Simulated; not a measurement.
# Au6, PBE: a self-consistent calculation at fixed positions

Program: an electronic-structure code (development build), plane waves with its own PAW datasets. The cell is a known structure type with other elements put in, at an estimated volume. It was generated, and needn't be a real material.

## Input

Lengths are in Å, energies in eV and positions fractional. Keys for the starting density, mixing and convergence are left out.

```yaml
crystal:
  lattice:
    - [5.570851, 0.0, 0.0]
    - [0.0, 6.055081, 0.0]
    - [-2.49883, 0.0, 5.508642]
  atoms:
    - { symbol: Au, position: [0.0, 0.0, 0.0] }
    - { symbol: Au, position: [0.0, 0.5, 0.5] }
    - { symbol: Au, position: [0.425, 0.36, 0.265] }
    - { symbol: Au, position: [0.575, 0.86, 0.235] }
    - { symbol: Au, position: [0.575, 0.64, 0.735] }
    - { symbol: Au, position: [0.425, 0.14, 0.765] }
kpoints:
  mp_grid: { grid: [4, 3, 3], shift: [0.5, 0.5, 0.5] }
magnetization:
  spin_polarized: false
scf:
  occupations: { method: gaussian, width: 0.2333 }
  lower_state_search: "off"
hamiltonian:
  pseudopotentials: { kind: paw }
  xc: pbe
basis:
  ecutwfc: 420
```

## Result

- Free energy: -78891.3160 eV per cell, -13148.5527 eV per atom (its zero depends on the PAW datasets)
- Energy extrapolated to zero smearing: -78891.2859 eV per cell
- Valence electrons: 114
- k-points at the start of the run: 12
- Spin: not polarised

Electrons near each atom are the smooth valence density's integral over a sphere (radii in Å: Au 1.40). The spheres may overlap, only waves up to 11 Å⁻¹ are summed, and the values aren't ionic charges.

| Atom | Electrons |
|---|---|
| Au 1 | 17.54 |
| Au 2 | 17.54 |
| Au 3 | 17.52 |
| Au 4 | 17.52 |
| Au 5 | 17.52 |
| Au 6 | 17.52 |

Long-wave Fourier components of the smooth valence density, as its integral over the cell times exp(-iG·r), in electrons:

| h k l | d, Å | Re | Im |
|---|---|---|---|
| 1 0 0 | 5.073 | -24.7 | 0.00 |
| 0 1 1 | 4.075 | 32.3 | 0.00 |
| 0 1 -1 | 4.075 | 32.3 | 0.00 |
| 1 1 0 | 3.889 | -19.6 | 0.00 |
| 1 -1 0 | 3.889 | 19.6 | 0.00 |
| 1 1 -1 | 3.793 | 8.83 | 0.00 |
| 1 -1 -1 | 3.793 | 8.83 | 0.00 |
| 0 2 0 | 3.027 | 14.7 | 0.00 |
| 1 0 -2 | 2.994 | 60.2 | 0.00 |
| 1 1 1 | 2.788 | 32.1 | 0.00 |
| 1 -1 1 | 2.788 | 32.1 | 0.00 |
| 0 0 2 | 2.754 | -20.8 | 0.00 |
| 1 1 -2 | 2.684 | 19.9 | 0.00 |
| 1 -1 -2 | 2.684 | -19.9 | 0.00 |

This state isn't known to be the ground state.
